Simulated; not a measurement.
# Ba2F2I2Sb2, r2SCAN: a self-consistent calculation at fixed positions

Program: an electronic-structure code (development build), plane waves with its own PAW datasets. The cell is a known structure type with other elements put in, at an estimated volume. It was generated, and needn't be a real material.

## Input

Lengths are in Å, energies in eV and positions fractional. Keys for the starting density, mixing and convergence are left out.

```yaml
crystal:
  lattice:
    - [4.889285, 0.0, 0.0]
    - [0.0, 4.889285, 0.0]
    - [0.0, 0.0, 10.772445]
  atoms:
    - { symbol: Ba, position: [0.75, 0.75, 0.35079] }
    - { symbol: Ba, position: [0.25, 0.25, 0.64921] }
    - { symbol: F, position: [0.25, 0.75, 0.5] }
    - { symbol: F, position: [0.75, 0.25, 0.5] }
    - { symbol: I, position: [0.25, 0.75, 0.0] }
    - { symbol: I, position: [0.75, 0.25, 0.0] }
    - { symbol: Sb, position: [0.25, 0.25, 0.16604] }
    - { symbol: Sb, position: [0.75, 0.75, 0.83396] }
kpoints:
  mp_grid: { grid: [4, 4, 2], shift: [0.0, 0.0, 0.5] }
magnetization:
  spin_polarized: false
scf:
  occupations: { method: fermi_dirac }
  lower_state_search: "off"
hamiltonian:
  pseudopotentials: { kind: paw }
  xc: r2scan
basis:
  ecutwfc: 500
```

## Result

- Free energy: -41606.8175 eV per cell, -5200.8522 eV per atom (its zero depends on the PAW datasets)
- Energy extrapolated to zero smearing: -41606.6876 eV per cell
- Valence electrons: 98
- k-points at the start of the run: 6
- Spin: not polarised

Electrons near each atom are the smooth valence density's integral over a sphere (radii in Å: Ba 1.40, F 0.96, I 1.40, Sb 1.40). The spheres may overlap, only waves up to 11 Å⁻¹ are summed, and the values aren't ionic charges.

| Atom | Electrons |
|---|---|
| Ba 1 | 7.26 |
| Ba 2 | 7.26 |
| F 3 | 6.68 |
| F 4 | 6.68 |
| I 5 | 15.13 |
| I 6 | 15.13 |
| Sb 7 | 13.02 |
| Sb 8 | 13.02 |

Long-wave Fourier components of the smooth valence density, as its integral over the cell times exp(-iG·r), in electrons:

| h k l | d, Å | Re | Im |
|---|---|---|---|
| 0 0 1 | 10.772 | 22.4 | 0.00 |
| 0 0 2 | 5.386 | 25.2 | 0.00 |
| 0 1 1 | 4.452 | -10.6 | 0.00 |
| 0 1 -1 | 4.452 | 10.6 | 0.00 |
| 1 0 1 | 4.452 | -10.6 | 0.00 |
| 1 0 -1 | 4.452 | 10.6 | 0.00 |
| 0 1 2 | 3.620 | -26.3 | 0.00 |
| 0 1 -2 | 3.620 | 26.3 | 0.00 |
| 1 0 2 | 3.620 | -26.3 | 0.00 |
| 1 0 -2 | 3.620 | 26.3 | 0.00 |
| 0 0 3 | 3.591 | -0.77 | 0.00 |
| 1 1 0 | 3.457 | 6.34 | 0.00 |
| 1 -1 0 | 3.457 | -6.34 | 0.00 |
| 1 1 1 | 3.292 | 5.23 | 0.00 |

This state isn't known to be the ground state.
